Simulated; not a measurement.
# TeB2, LDA: a self-consistent calculation at fixed positions

Program: an electronic-structure code (development build), plane waves with its own PAW datasets. The cell is a known structure type with other elements put in, then strained and with its atoms displaced. It was generated, and needn't be a real material.

## Input

Lengths are in Å, energies in eV and positions fractional. Keys for the starting density, mixing and convergence are left out.

```yaml
crystal:
  lattice:
    - [-0.009806, 2.86484, 2.868306]
    - [2.848328, 0.008151, 2.850348]
    - [2.855918, 2.854472, 0.000562]
  atoms:
    - { symbol: Te, position: [0.024639, 0.032215, 0.027397] }
    - { symbol: B, position: [0.311189, 0.268865, 0.16878] }
    - { symbol: B, position: [0.787078, 0.605755, 0.707464] }
kpoints:
  mp_grid: { grid: [5, 6, 6], shift: [0.5, 0.5, 0.0] }
magnetization:
  spin_polarized: false
scf:
  occupations: { method: fermi_dirac }
  lower_state_search: "off"
hamiltonian:
  pseudopotentials: { kind: paw }
  xc: lda
basis:
  ecutwfc: 420
```

## Result

- Free energy: -7120.0206 eV per cell, -2373.3402 eV per atom (its zero depends on the PAW datasets)
- Energy extrapolated to zero smearing: -7119.9993 eV per cell
- Valence electrons: 22
- k-points at the start of the run: 90
- Spin: not polarised

Electrons near each atom are the smooth valence density's integral over a sphere (radii in Å: Te 1.40, B 1.15). The spheres may overlap, only waves up to 11 Å⁻¹ are summed, and the values aren't ionic charges.

| Atom | Electrons |
|---|---|
| Te 1 | 14.42 |
| B 2 | 2.51 |
| B 3 | 2.69 |

Long-wave Fourier components of the smooth valence density, as its integral over the cell times exp(-iG·r), in electrons:

| h k l | d, Å | Re | Im |
|---|---|---|---|
| 1 0 0 | 3.314 | 9.77 | -1.45 |
| 1 1 1 | 3.299 | 9.87 | -4.48 |
| 0 0 1 | 3.298 | 10.2 | -1.53 |
| 0 1 0 | 3.286 | 8.44 | -2.57 |
| 1 1 0 | 2.859 | 6.35 | -3.32 |
| 0 1 1 | 2.857 | 6.73 | -4.87 |
| 1 0 1 | 2.856 | 6.05 | -3.00 |
| 1 0 -1 | 2.027 | 6.86 | -0.50 |
| 2 1 1 | 2.027 | 5.59 | -3.76 |
| 1 -1 0 | 2.020 | 6.65 | -0.25 |
| 1 1 2 | 2.019 | 5.27 | -3.28 |
| 1 2 1 | 2.015 | 4.80 | -3.67 |
| 0 1 -1 | 2.014 | 6.72 | -0.13 |
| 2 1 0 | 1.730 | 4.39 | -2.55 |

This state isn't known to be the ground state.
